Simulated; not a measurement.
# Ag2Fe2S4, a composed functional: a self-consistent calculation at fixed positions

Program: an electronic-structure code (development build), plane waves with its own PAW datasets. The cell is a known structure type with other elements put in, at an estimated volume. It was generated, and needn't be a real material.

## Input

Lengths are in Å, energies in eV and positions fractional. Keys for the starting density, mixing and convergence are left out.

```yaml
crystal:
  lattice:
    - [0.0, 5.382905, 0.0]
    - [5.382905, 0.0, 0.0]
    - [2.691453, 2.691453, -5.302365]
  atoms:
    - { symbol: Ag, position: [0.0, 0.0, 0.0] }
    - { symbol: Ag, position: [0.75, 0.25, 0.5] }
    - { symbol: Fe, position: [0.5, 0.5, 0.0] }
    - { symbol: Fe, position: [0.25, 0.75, 0.5] }
    - { symbol: S, position: [0.375, 0.3854, 0.75] }
    - { symbol: S, position: [0.6146, 0.125, 0.25] }
    - { symbol: S, position: [0.875, 0.8646, 0.75] }
    - { symbol: S, position: [0.1354, 0.625, 0.25] }
kpoints:
  mp_grid: { grid: [2, 2, 2], shift: [0, 0, 0] }
magnetization:
  spin_polarized: false
scf:
  occupations: { method: fermi_dirac }
hamiltonian:
  pseudopotentials: { kind: paw }
  xc:
    exchange: pbe
    correlation: pbe
    exx: { coeff: 0.438, omega: 0.206 }
basis:
  ecutwfc: 420
```

## Result

The hybrid ran on the mesh above. Its free energy and density were then corrected to a 4×4×4 mesh, by adding the change that a PBE run showed between the two meshes.

- Free energy: -27756.4994 eV per cell, -3469.5624 eV per atom (its zero depends on the PAW datasets)
- Valence electrons: 94
- k-points at the start of the run: 4
- Spin: not polarised

Electrons near each atom are the smooth valence density's integral over a sphere (radii in Å: Ag 1.40, Fe 1.40, S 1.32). The spheres may overlap, only waves up to 11 Å⁻¹ are summed, and the values aren't ionic charges.

| Atom | Electrons |
|---|---|
| Ag 1 | 18.44 |
| Ag 2 | 18.44 |
| Fe 3 | 15.64 |
| Fe 4 | 15.64 |
| S 5 | 5.54 |
| S 6 | 5.54 |
| S 7 | 5.54 |
| S 8 | 5.54 |

Long-wave Fourier components of the smooth valence density, as its integral over the cell times exp(-iG·r), in electrons:

| h k l | d, Å | Re | Im |
|---|---|---|---|
| 0 1 0 | 4.800 | 1.86 | -1.86 |
| 0 1 1 | 4.800 | 1.86 | 1.86 |
| 1 0 0 | 4.800 | 1.86 | 1.86 |
| 1 0 1 | 4.800 | 1.86 | -1.86 |
| 1 1 2 | 3.092 | 48.9 | -11.0 |
| 1 1 0 | 3.092 | 48.9 | 11.0 |
| 1 -1 1 | 3.092 | 48.9 | 11.0 |
| 1 -1 -1 | 3.092 | 48.9 | -11.0 |
| 0 1 2 | 2.955 | 1.60 | -1.60 |
| 1 0 2 | 2.955 | 1.60 | 1.60 |
| 0 1 -1 | 2.955 | 1.60 | 1.60 |
| 1 0 -1 | 2.955 | 1.60 | -1.60 |
| 0 2 1 | 2.692 | 36.2 | 0.00 |
| 2 0 1 | 2.692 | 36.2 | 0.00 |

This state isn't known to be the ground state.
